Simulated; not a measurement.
# TbO2, HSE06: a self-consistent calculation at fixed positions

Program: an electronic-structure code (development build), plane waves with its own PAW datasets. The cell is strained, with displaced atoms. It was generated, and needn't be a real material.

## Input

Lengths are in Å, energies in eV and positions fractional. Keys for the starting density, mixing and convergence are left out.

```yaml
crystal:
  lattice:
    - [-0.099226, 2.655421, 2.601159]
    - [2.55997, -0.090086, 2.59202]
    - [2.536861, 2.623173, -0.066977]
  atoms:
    - { symbol: Tb, position: [0.995134, 0.990211, 0.026163], spin: 6.0 }
    - { symbol: O, position: [0.248929, 0.252177, 0.234928] }
    - { symbol: O, position: [0.73205, 0.743957, 0.739666] }
kpoints:
  mp_grid: { grid: [4, 4, 4], shift: [0, 0, 0] }
magnetization:
  spin_polarized: true
scf:
  occupations: { method: cold, width: 0.0192 }
hamiltonian:
  pseudopotentials: { kind: paw }
  xc: hse06
basis:
  ecutwfc: 420
```

## Result

The hybrid ran on the mesh above. Its free energy and density were then corrected to a 6×6×6 mesh, by adding the change that a PBE run showed between the two meshes.

- Free energy: -11083.6775 eV per cell, -3694.5592 eV per atom (its zero depends on the PAW datasets)
- Valence electrons: 31
- k-points at the start of the run: 36
- Spin: collinear
- Total spin moment of the cell: about 7.0 μB

Electrons near each atom are the smooth valence density's integral over a sphere (radii in Å: Tb 1.40, O 0.95). The spheres may overlap, only waves up to 11 Å⁻¹ are summed, and the values aren't ionic charges. The spin moments are the program's own, from other spheres that don't overlap.

| Atom | Electrons | Spin moment, μB |
|---|---|---|
| Tb 1 | 16.74 | 6.57 |
| O 2 | 5.78 | 0.17 |
| O 3 | 5.77 | 0.17 |

Long-wave Fourier components of the smooth valence density, as its integral over the cell times exp(-iG·r), in electrons:

| h k l | d, Å | Re | Im |
|---|---|---|---|
| 1 0 0 | 3.099 | 11.1 | 0.33 |
| 0 1 0 | 3.082 | 11.3 | 0.70 |
| 0 0 1 | 3.048 | 11.4 | -1.84 |
| 1 1 1 | 2.946 | 11.7 | -0.70 |
| 1 0 1 | 2.682 | 1.78 | -2.56 |
| 1 1 0 | 2.629 | 1.74 | 0.33 |
| 0 1 1 | 2.595 | 1.69 | -1.79 |
| 1 -1 0 | 1.910 | 12.6 | 0.06 |
| 0 1 -1 | 1.899 | 12.3 | 1.14 |
| 1 0 -1 | 1.875 | 12.1 | 1.18 |
| 2 1 1 | 1.856 | 11.9 | 0.87 |
| 1 1 2 | 1.823 | 11.4 | -0.28 |
| 1 2 1 | 1.820 | 11.6 | 0.80 |
| 1 -1 1 | 1.636 | 5.15 | -1.04 |

This state isn't known to be the ground state. A hybrid can settle in a wrong state on a partly filled d or f shell, so these values are doubtful.
